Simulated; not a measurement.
# As8Sr6, r2SCAN: a self-consistent calculation at fixed positions

Program: an electronic-structure code (development build), plane waves with its own PAW datasets. The cell is a slab in vacuum. It was generated, and needn't be a real material.

## Input

Lengths are in Å, energies in eV and positions fractional. Keys for the starting density, mixing and convergence are left out.

```yaml
crystal:
  lattice:
    - [7.857699, 0.0, 0.0]
    - [2.114882, 5.304258, 0.0]
    - [0.0, 0.0, 19.057107]
  atoms:
    - { symbol: As, position: [0.82748, 0.176621, 0.257941] }
    - { symbol: As, position: [0.161941, 0.02697, 0.2523] }
    - { symbol: As, position: [0.685059, 0.96025, 0.032706] }
    - { symbol: As, position: [0.336264, 0.133956, 0.048342] }
    - { symbol: As, position: [0.295933, 0.635898, 0.213223] }
    - { symbol: As, position: [0.653433, 0.945356, 0.339872] }
    - { symbol: As, position: [0.186563, 0.41907, 0.425981] }
    - { symbol: As, position: [0.874119, 0.565782, 0.114121] }
    - { symbol: Sr, position: [0.973151, 0.528781, 0.272186] }
    - { symbol: Sr, position: [0.525544, 0.536726, 0.049583] }
    - { symbol: Sr, position: [0.576622, 0.473247, 0.32989] }
    - { symbol: Sr, position: [0.471572, 0.012954, 0.18641] }
    - { symbol: Sr, position: [0.010676, 0.014828, 0.115636] }
    - { symbol: Sr, position: [0.993448, 0.976261, 0.408608] }
kpoints:
  mp_grid: { grid: [3, 4, 1], shift: [0.0, 0.0, 0.0] }
magnetization:
  spin_polarized: false
scf:
  occupations: { method: fermi_dirac }
  lower_state_search: "off"
hamiltonian:
  pseudopotentials: { kind: paw }
  xc: r2scan
basis:
  ecutwfc: 500
```

## Result

- Free energy: -60254.1814 eV per cell, -4303.8701 eV per atom (its zero depends on the PAW datasets)
- Energy extrapolated to zero smearing: -60254.0318 eV per cell
- Valence electrons: 180
- k-points at the start of the run: 7
- Spin: not polarised

Electrons near each atom are the smooth valence density's integral over a sphere (radii in Å: As 1.40, Sr 1.40). The spheres may overlap, only waves up to 11 Å⁻¹ are summed, and the values aren't ionic charges.

| Atom | Electrons |
|---|---|
| As 1 | 14.38 |
| As 2 | 14.48 |
| As 3 | 13.98 |
| As 4 | 14.04 |
| As 5 | 14.36 |
| As 6 | 14.11 |
| As 7 | 13.82 |
| As 8 | 14.04 |
| Sr 9 | 8.23 |
| Sr 10 | 8.04 |
| Sr 11 | 8.24 |
| Sr 12 | 8.16 |
| Sr 13 | 8.14 |
| Sr 14 | 8.03 |

Long-wave Fourier components of the smooth valence density, as the integral over the cell of the density times exp(-iG·r), in electrons:

| h k l | d, Å | Re | Im |
|---|---|---|---|
| 0 0 1 | 19.057 | 27.2 | -122 |
| 0 0 2 | 9.529 | -19.9 | -10.6 |
| 1 0 0 | 7.299 | 5.51 | 1.14 |
| 1 0 1 | 6.816 | -15.3 | -1.88 |
| 1 0 -1 | 6.816 | -16.4 | 18.8 |
| 0 0 3 | 6.352 | 22.2 | -17.9 |
| 1 0 2 | 5.794 | -16.3 | 2.91 |
| 1 0 -2 | 5.794 | -9.94 | -1.46 |
| 1 1 0 | 5.332 | -11.3 | 6.38 |
| 0 1 0 | 5.304 | 20.4 | -5.82 |
| 1 1 1 | 5.134 | -13.7 | -14.7 |
| 1 1 -1 | 5.134 | -9.25 | -4.51 |
| 0 1 1 | 5.110 | 11.0 | -8.11 |
| 0 1 -1 | 5.110 | 14.7 | 16.7 |

This state isn't known to be the ground state.
